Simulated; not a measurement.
# Na2Ge2Au2, LDA with spin-orbit coupling: a self-consistent calculation at fixed positions

Program: an electronic-structure code (development build), plane waves with its own PAW datasets. The cell is strained, with displaced atoms. It was generated, and needn't be a real material.

## Input

Lengths are in Å, energies in eV and positions fractional. Keys for the starting density, mixing and convergence are left out.

```yaml
crystal:
  lattice:
    - [-2.205182, 3.642341, 3.770264]
    - [4.422458, 0.00347, 0.003766]
    - [2.210862, 3.616961, -3.742535]
  atoms:
    - { symbol: Na, position: [0.638971, 0.696574, 0.388605] }
    - { symbol: Na, position: [0.24927, 0.70859, 0.83565] }
    - { symbol: Ge, position: [0.604374, 0.413692, 0.039728] }
    - { symbol: Ge, position: [0.062408, 0.374683, 0.360653] }
    - { symbol: Au, position: [0.199725, 0.056509, 0.193204] }
    - { symbol: Au, position: [0.754038, 0.014972, 0.767961] }
kpoints:
  mp_grid: { grid: [4, 5, 4], shift: [0.0, 0.5, 0.0] }
magnetization:
  noncollinear: true
  spin_orbit: true
scf:
  occupations: { method: fermi_dirac }
hamiltonian:
  pseudopotentials: { kind: paw_fr }
  xc: lda
basis:
  ecutwfc: 420
```

## Result

- Free energy: -37167.1948 eV per cell, -6194.5325 eV per atom (its zero depends on the PAW datasets)
- Energy extrapolated to zero smearing: -37167.1621 eV per cell
- Valence electrons: 84
- k-points at the start of the run: 42
- Spin: spinor wavefunctions, with every site's spin moment under 0.01 μB

Electrons near each atom are the smooth valence density's integral over a sphere (radii in Å: Na 1.40, Ge 1.40, Au 1.40). The spheres may overlap, only waves up to 11 Å⁻¹ are summed, and the values aren't ionic charges.

| Atom | Electrons |
|---|---|
| Na 1 | 8.42 |
| Na 2 | 8.47 |
| Ge 3 | 13.14 |
| Ge 4 | 13.00 |
| Au 5 | 18.07 |
| Au 6 | 17.89 |

Long-wave Fourier components of the smooth valence density, as its integral over the cell times exp(-iG·r), in electrons:

| h k l | d, Å | Re | Im |
|---|---|---|---|
| 1 0 0 | 5.242 | 1.94 | 1.73 |
| 0 0 1 | 5.202 | 9.39 | -9.66 |
| 0 1 0 | 3.814 | 5.72 | -5.59 |
| 1 -1 -1 | 3.809 | 19.4 | -2.28 |
| 0 1 1 | 3.779 | -9.30 | 5.69 |
| 1 -1 0 | 3.774 | 7.19 | 7.35 |
| 1 0 -1 | 3.758 | 8.19 | 4.27 |
| 1 0 1 | 3.630 | -26.8 | -8.04 |
| 1 1 0 | 2.672 | 4.17 | -8.28 |
| 2 -1 -1 | 2.666 | 6.15 | 0.96 |
| 0 1 -1 | 2.660 | 11.8 | -11.1 |
| 1 -1 -2 | 2.658 | 26.5 | -4.27 |
| 1 1 1 | 2.636 | -8.09 | 16.7 |
| 2 -1 0 | 2.631 | -17.3 | 17.6 |

This state isn't known to be the ground state.
